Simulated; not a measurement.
# Ag2O2S2La2, revPBE: a self-consistent calculation at fixed positions

Program: an electronic-structure code (development build), plane waves with its own PAW datasets. The cell is strained, with displaced atoms. It was generated, and needn't be a real material.

## Input

Lengths are in Å, energies in eV and positions fractional. Keys for the starting density, mixing and convergence are left out.

```yaml
crystal:
  lattice:
    - [4.102126, 0.015177, 0.035214]
    - [0.015177, 4.0425, -0.061937]
    - [0.078592, -0.138235, 9.382539]
  atoms:
    - { symbol: Ag, position: [0.759977, 0.252692, 0.493767] }
    - { symbol: Ag, position: [0.250747, 0.766442, 0.49059] }
    - { symbol: O, position: [0.7121, 0.208243, 0.02118] }
    - { symbol: O, position: [0.276517, 0.782362, 0.983538] }
    - { symbol: S, position: [0.252179, 0.269508, 0.687421] }
    - { symbol: S, position: [0.765145, 0.716234, 0.319983] }
    - { symbol: La, position: [0.234073, 0.236102, 0.151832] }
    - { symbol: La, position: [0.810229, 0.708348, 0.856462] }
kpoints:
  mp_grid: { grid: [5, 5, 2], shift: [0.0, 0.5, 0.0] }
magnetization:
  spin_polarized: false
scf:
  occupations: { method: cold, width: 0.0132 }
  lower_state_search: "off"
hamiltonian:
  pseudopotentials: { kind: paw }
  xc: revpbe
basis:
  ecutwfc: 420
```

## Result

- Free energy: -30662.7917 eV per cell, -3832.8490 eV per atom (its zero depends on the PAW datasets)
- Energy extrapolated to zero smearing: -30662.7917 eV per cell
- Valence electrons: 84
- k-points at the start of the run: 26
- Spin: not polarised

Electrons near each atom are the smooth valence density's integral over a sphere (radii in Å: Ag 1.40, O 0.95, S 1.32, La 1.40). The spheres may overlap, only waves up to 11 Å⁻¹ are summed, and the values aren't ionic charges.

| Atom | Electrons |
|---|---|
| Ag 1 | 18.09 |
| Ag 2 | 18.08 |
| O 3 | 5.65 |
| O 4 | 5.66 |
| S 5 | 5.30 |
| S 6 | 5.37 |
| La 7 | 8.21 |
| La 8 | 8.20 |

Long-wave Fourier components of the smooth valence density, as its integral over the cell times exp(-iG·r), in electrons:

| h k l | d, Å | Re | Im |
|---|---|---|---|
| 0 0 1 | 9.378 | -17.3 | -2.13 |
| 0 0 2 | 4.689 | 32.5 | 3.25 |
| 1 0 0 | 4.102 | 1.96 | -0.54 |
| 0 1 0 | 4.041 | 1.37 | -0.28 |
| 1 0 1 | 3.782 | -2.38 | 0.64 |
| 0 1 -1 | 3.752 | 4.05 | 1.59 |
| 1 0 -1 | 3.735 | -0.52 | -1.02 |
| 0 1 1 | 3.671 | -2.00 | -1.18 |
| 0 0 3 | 3.126 | -19.6 | -3.99 |
| 1 0 2 | 3.114 | -11.1 | 2.15 |
| 0 1 -2 | 3.108 | 18.8 | 2.31 |
| 1 0 -2 | 3.061 | 7.33 | -0.93 |
| 0 1 2 | 3.017 | -10.3 | -0.87 |
| 1 1 0 | 2.890 | 20.2 | -2.00 |

This state isn't known to be the ground state.
